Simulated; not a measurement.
# La3ErNi4Sb4, r2SCAN: a self-consistent calculation at fixed positions

Program: an electronic-structure code (development build), plane waves with its own PAW datasets. The cell is a crystal's, with a point defect. It was generated, and needn't be a real material.

## Input

Lengths are in Å, energies in eV and positions fractional. Keys for the starting density, mixing and convergence are left out.

```yaml
crystal:
  lattice:
    - [7.108528, 0.002405, -0.001664]
    - [0.001499, 4.426935, -0.008595]
    - [-0.001766, -0.014639, 7.568263]
  atoms:
    - { symbol: La, position: [0.009357, 0.319252, 0.707823] }
    - { symbol: La, position: [0.490694, 0.777513, 0.19434] }
    - { symbol: Er, position: [0.502625, 0.223876, 0.790939] }
    - { symbol: La, position: [0.971277, 0.720845, 0.280482] }
    - { symbol: Ni, position: [0.320328, 0.266952, 0.446961] }
    - { symbol: Ni, position: [0.216041, 0.728903, 0.899358] }
    - { symbol: Ni, position: [0.787686, 0.25269, 0.068373] }
    - { symbol: Ni, position: [0.691643, 0.703929, 0.568743] }
    - { symbol: Sb, position: [0.201562, 0.221969, 0.11539] }
    - { symbol: Sb, position: [0.32035, 0.767391, 0.605115] }
    - { symbol: Sb, position: [0.658984, 0.251794, 0.404703] }
    - { symbol: Sb, position: [0.813516, 0.771678, 0.895059] }
kpoints:
  mp_grid: { grid: [3, 4, 3], shift: [0.5, 0.5, 0.0] }
magnetization:
  spin_polarized: false
scf:
  occupations: { method: fermi_dirac, width: 0.1311 }
  lower_state_search: standard
hamiltonian:
  pseudopotentials: { kind: paw }
  xc: r2scan
basis:
  ecutwfc: 500
```

## Result

- Free energy: -80276.3038 eV per cell, -6689.6920 eV per atom (its zero depends on the PAW datasets)
- Energy extrapolated to zero smearing: -80275.9672 eV per cell
- Valence electrons: 187
- k-points at the start of the run: 18
- Spin: not polarised

Electrons near each atom are the smooth valence density's integral over a sphere (radii in Å: La 1.40, Er 1.40, Ni 1.38, Sb 1.40). The spheres may overlap, only waves up to 11 Å⁻¹ are summed, and the values aren't ionic charges.

| Atom | Electrons |
|---|---|
| La 1 | 8.41 |
| La 2 | 8.44 |
| Er 3 | 20.13 |
| La 4 | 8.36 |
| Ni 5 | 17.99 |
| Ni 6 | 17.86 |
| Ni 7 | 17.77 |
| Ni 8 | 17.90 |
| Sb 9 | 13.43 |
| Sb 10 | 13.58 |
| Sb 11 | 13.56 |
| Sb 12 | 13.50 |

Long-wave Fourier components of the smooth valence density, as its integral over the cell times exp(-iG·r), in electrons:

| h k l | d, Å | Re | Im |
|---|---|---|---|
| 0 0 1 | 7.568 | 0.76 | 15.4 |
| 1 0 0 | 7.109 | -20.9 | 0.02 |
| 1 0 -1 | 5.183 | 19.8 | 11.5 |
| 1 0 1 | 5.180 | 27.5 | -7.80 |
| 0 1 0 | 4.427 | -3.81 | -11.1 |
| 0 1 -1 | 3.828 | 27.6 | -0.09 |
| 0 1 1 | 3.815 | -13.3 | -3.21 |
| 0 0 2 | 3.784 | 17.4 | 3.88 |
| 1 1 0 | 3.759 | -4.34 | 11.7 |
| 1 -1 0 | 3.757 | -4.94 | -16.7 |
| 2 0 0 | 3.554 | -41.7 | 3.57 |
| 1 1 -1 | 3.371 | 28.5 | 4.14 |
| 1 -1 1 | 3.369 | -14.7 | -2.47 |
| 1 1 1 | 3.362 | 10.1 | 4.66 |

This state isn't known to be the ground state.
